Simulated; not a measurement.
# Hf2Te2Ge2, PBE0: a self-consistent calculation at fixed positions

Program: an electronic-structure code (development build), plane waves with its own PAW datasets. The cell is strained, with displaced atoms. It was generated, and needn't be a real material.

## Input

Lengths are in Å, energies in eV and positions fractional. Keys for the starting density, mixing and convergence are left out.

```yaml
crystal:
  lattice:
    - [3.964216, -0.011908, 0.038955]
    - [-0.011908, 3.912057, -0.002552]
    - [0.085561, -0.005606, 8.598556]
  atoms:
    - { symbol: Hf, position: [0.008969, 0.489977, 0.228709] }
    - { symbol: Hf, position: [0.506756, 0.988585, 0.755873] }
    - { symbol: Te, position: [0.007695, 0.515169, 0.616575] }
    - { symbol: Te, position: [0.505283, 0.010456, 0.375165] }
    - { symbol: Ge, position: [0.986057, 0.99171, 0.002056] }
    - { symbol: Ge, position: [0.507987, 0.492076, 0.003279] }
kpoints:
  mp_grid: { grid: [3, 3, 1], shift: [0, 0, 0] }
magnetization:
  spin_polarized: false
scf:
  occupations: { method: methfessel_paxton, width: 0.0892 }
hamiltonian:
  pseudopotentials: { kind: paw }
  xc: pbe0
basis:
  ecutwfc: 420
```

## Result

The hybrid ran on the mesh above. Its free energy and density were then corrected to a 5×5×2 mesh, by adding the change that a PBE run showed between the two meshes.

- Free energy: -54001.7529 eV per cell, -9000.2922 eV per atom (its zero depends on the PAW datasets)
- Valence electrons: 112
- k-points at the start of the run: 5
- Spin: not polarised

Electrons near each atom are the smooth valence density's integral over a sphere (radii in Å: Hf 1.40, Te 1.40, Ge 1.40). The spheres may overlap, only waves up to 11 Å⁻¹ are summed, and the values aren't ionic charges.

| Atom | Electrons |
|---|---|
| Hf 1 | 23.84 |
| Hf 2 | 23.77 |
| Te 3 | 14.21 |
| Te 4 | 14.21 |
| Ge 5 | 13.06 |
| Ge 6 | 13.06 |

Long-wave Fourier components of the smooth valence density, as its integral over the cell times exp(-iG·r), in electrons:

| h k l | d, Å | Re | Im |
|---|---|---|---|
| 0 0 1 | 8.597 | 9.18 | -0.81 |
| 0 0 2 | 4.299 | -16.7 | -4.66 |
| 1 0 0 | 3.964 | -0.03 | 1.07 |
| 0 1 0 | 3.912 | -0.01 | 0.54 |
| 1 0 1 | 3.627 | 0.20 | -21.8 |
| 1 0 -1 | 3.573 | 2.72 | 24.6 |
| 0 1 -1 | 3.562 | 2.28 | -23.7 |
| 0 1 1 | 3.559 | -5.27 | 22.9 |
| 1 0 2 | 2.943 | 0.47 | -22.6 |
| 0 1 -2 | 2.895 | -2.58 | -24.1 |
| 0 1 2 | 2.892 | -0.37 | 23.9 |
| 1 0 -2 | 2.886 | 2.49 | 25.1 |
| 0 0 3 | 2.866 | 21.8 | -1.28 |
| 1 -1 0 | 2.793 | -31.7 | 2.57 |

This state isn't known to be the ground state.
